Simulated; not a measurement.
# NC2H5, a composed functional: a self-consistent calculation at fixed positions

Program: an electronic-structure code (development build), plane waves with its own PAW datasets. The system is an isolated atom, molecule or cluster in a periodic box.

## Input

Lengths are in Å, energies in eV and positions fractional. Keys for the starting density, mixing and convergence are left out.

```yaml
crystal:
  lattice:
    - [9.887317, 0.0, 0.0]
    - [0.0, 11.772448, 0.0]
    - [0.0, 0.0, 9.499552]
  atoms:
    - { symbol: "N", position: [0.428542271, 0.503562164, 0.531640143] }
    - { symbol: C, position: [0.464417802, 0.602051363, 0.5449846] }
    - { symbol: C, position: [0.532132445, 0.407438597, 0.520091272] }
    - { symbol: H, position: [0.571002888, 0.626344057, 0.546920749] }
    - { symbol: H, position: [0.392275977, 0.670539477, 0.552063956] }
    - { symbol: H, position: [0.563910363, 0.408536577, 0.408288393] }
    - { symbol: H, position: [0.480358746, 0.329460523, 0.54909589] }
    - { symbol: H, position: [0.607724023, 0.427274818, 0.591711607] }
kpoints:
  mp_grid: { grid: [1, 1, 1], shift: [0.0, 0.0, 0.0] }
magnetization:
  spin_polarized: false
scf:
  occupations: { method: fermi_dirac, width: 0.0481 }
  lower_state_search: "off"
hamiltonian:
  pseudopotentials: { kind: paw }
  xc: { exchange: r2scan, correlation: pbe }
basis:
  ecutwfc: 500
```

## Result

- Free energy: -968.2598 eV per cell, -121.0325 eV per atom (its zero depends on the PAW datasets)
- Energy extrapolated to zero smearing: -968.2598 eV per cell
- Valence electrons: 18
- k-points at the start of the run: 1
- Spin: not polarised

Electrons near each atom are the smooth valence density's integral over a sphere (radii in Å: N 1.02, C 1.06, H 0.66). The spheres may overlap, only waves up to 11 Å⁻¹ are summed, and the values aren't ionic charges.

| Atom | Electrons |
|---|---|
| N 1 | 5.46 |
| C 2 | 4.98 |
| C 3 | 4.64 |
| H 4 | 0.89 |
| H 5 | 0.90 |
| H 6 | 0.86 |
| H 7 | 0.89 |
| H 8 | 0.96 |

Long-wave Fourier components of the smooth valence density, as its integral over the cell times exp(-iG·r), in electrons:

| h k l | d, Å | Re | Im |
|---|---|---|---|
| 0 1 0 | 11.772 | -14.6 | 0.00 |
| 1 0 0 | 9.887 | -15.9 | -1.66 |
| 0 0 1 | 9.500 | -16.4 | 3.34 |
| 1 1 0 | 7.571 | 14.3 | 1.58 |
| 1 -1 0 | 7.571 | 11.3 | 1.37 |
| 0 1 1 | 7.393 | 12.7 | -2.66 |
| 0 1 -1 | 7.393 | 13.9 | 2.61 |
| 1 0 1 | 6.850 | 15.1 | -1.29 |
| 1 0 -1 | 6.850 | 14.0 | 4.53 |
| 1 1 1 | 5.921 | -13.0 | 1.02 |
| 1 1 -1 | 5.921 | -13.2 | -4.08 |
| 1 -1 1 | 5.921 | -11.4 | 0.67 |
| 1 -1 -1 | 5.921 | -9.49 | -3.39 |
| 0 2 0 | 5.886 | 6.95 | 0.33 |

This state isn't known to be the ground state.
